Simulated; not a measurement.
# Cs2I2F2NBiCa3, a composed functional: a self-consistent calculation at fixed positions

Program: an electronic-structure code (development build), plane waves with its own PAW datasets. The cell is a stack of two films. It was generated, and needn't be a real material.

## Input

Lengths are in Å, energies in eV and positions fractional. Keys for the starting density, mixing and convergence are left out.

```yaml
crystal:
  lattice:
    - [7.732285, 0.000597, 0.001644]
    - [0.00039, 5.044093, 0.00049]
    - [0.001983, 0.000907, 9.324675]
  atoms:
    - { symbol: Cs, position: [0.188358, 0.824505, 0.141272] }
    - { symbol: Cs, position: [0.817327, 0.356035, 0.442799] }
    - { symbol: I, position: [0.656322, 0.891142, 0.144915] }
    - { symbol: I, position: [0.345515, 0.322429, 0.444505] }
    - { symbol: F, position: [0.990616, 0.380969, 0.146226] }
    - { symbol: F, position: [0.998079, 0.893533, 0.442519] }
    - { symbol: "N", position: [0.879459, 0.241523, 0.732132] }
    - { symbol: Bi, position: [0.382407, 0.786791, 0.732756] }
    - { symbol: Ca, position: [0.867334, 0.779328, 0.722439] }
    - { symbol: Ca, position: [0.101607, 0.290248, 0.883225] }
    - { symbol: Ca, position: [0.632074, 0.300105, 0.904845] }
kpoints:
  mp_grid: { grid: [3, 4, 2], shift: [0.5, 0.5, 0.5] }
magnetization:
  spin_polarized: false
scf:
  occupations: { method: fermi_dirac }
  lower_state_search: "off"
hamiltonian:
  pseudopotentials: { kind: paw }
  xc:
    exchange: { pbe: { weight: 1.0, kappa: 1.203, mu: 0.263 } }
    correlation: { pbe: { weight: 1.0, beta: 0.0339 } }
basis:
  ecutwfc: 420
```

## Result

- Free energy: -46694.4785 eV per cell, -4244.9526 eV per atom (its zero depends on the PAW datasets)
- Energy extrapolated to zero smearing: -46694.3990 eV per cell
- Valence electrons: 116
- k-points at the start of the run: 12
- Spin: not polarised

Electrons near each atom are the smooth valence density's integral over a sphere (radii in Å: Cs 1.40, I 1.40, F 0.96, N 1.02, Bi 1.40, Ca 1.40). The spheres may overlap, only waves up to 11 Å⁻¹ are summed, and the values aren't ionic charges.

| Atom | Electrons |
|---|---|
| Cs 1 | 6.71 |
| Cs 2 | 6.74 |
| I 3 | 15.13 |
| I 4 | 15.05 |
| F 5 | 6.66 |
| F 6 | 6.66 |
| N 7 | 4.67 |
| Bi 8 | 12.76 |
| Ca 9 | 8.42 |
| Ca 10 | 8.52 |
| Ca 11 | 8.39 |

Long-wave Fourier components of the smooth valence density, as its integral over the cell times exp(-iG·r), in electrons:

| h k l | d, Å | Re | Im |
|---|---|---|---|
| 0 0 1 | 9.325 | 0.55 | 4.00 |
| 1 0 0 | 7.732 | 2.90 | 2.64 |
| 1 0 1 | 5.953 | 1.80 | 10.2 |
| 1 0 -1 | 5.951 | -2.84 | 11.0 |
| 0 1 0 | 5.044 | 4.07 | -4.17 |
| 0 0 2 | 4.662 | -5.87 | 0.37 |
| 0 1 1 | 4.437 | 3.24 | 0.77 |
| 0 1 -1 | 4.436 | 6.73 | 7.24 |
| 1 1 0 | 4.225 | -5.63 | 1.25 |
| 1 -1 0 | 4.224 | -0.56 | 12.3 |
| 1 0 2 | 3.993 | 9.56 | -5.55 |
| 1 0 -2 | 3.992 | -10.9 | -6.24 |
| 2 0 0 | 3.866 | -0.96 | 8.84 |
| 1 1 1 | 3.849 | 3.34 | 1.45 |

This state isn't known to be the ground state.
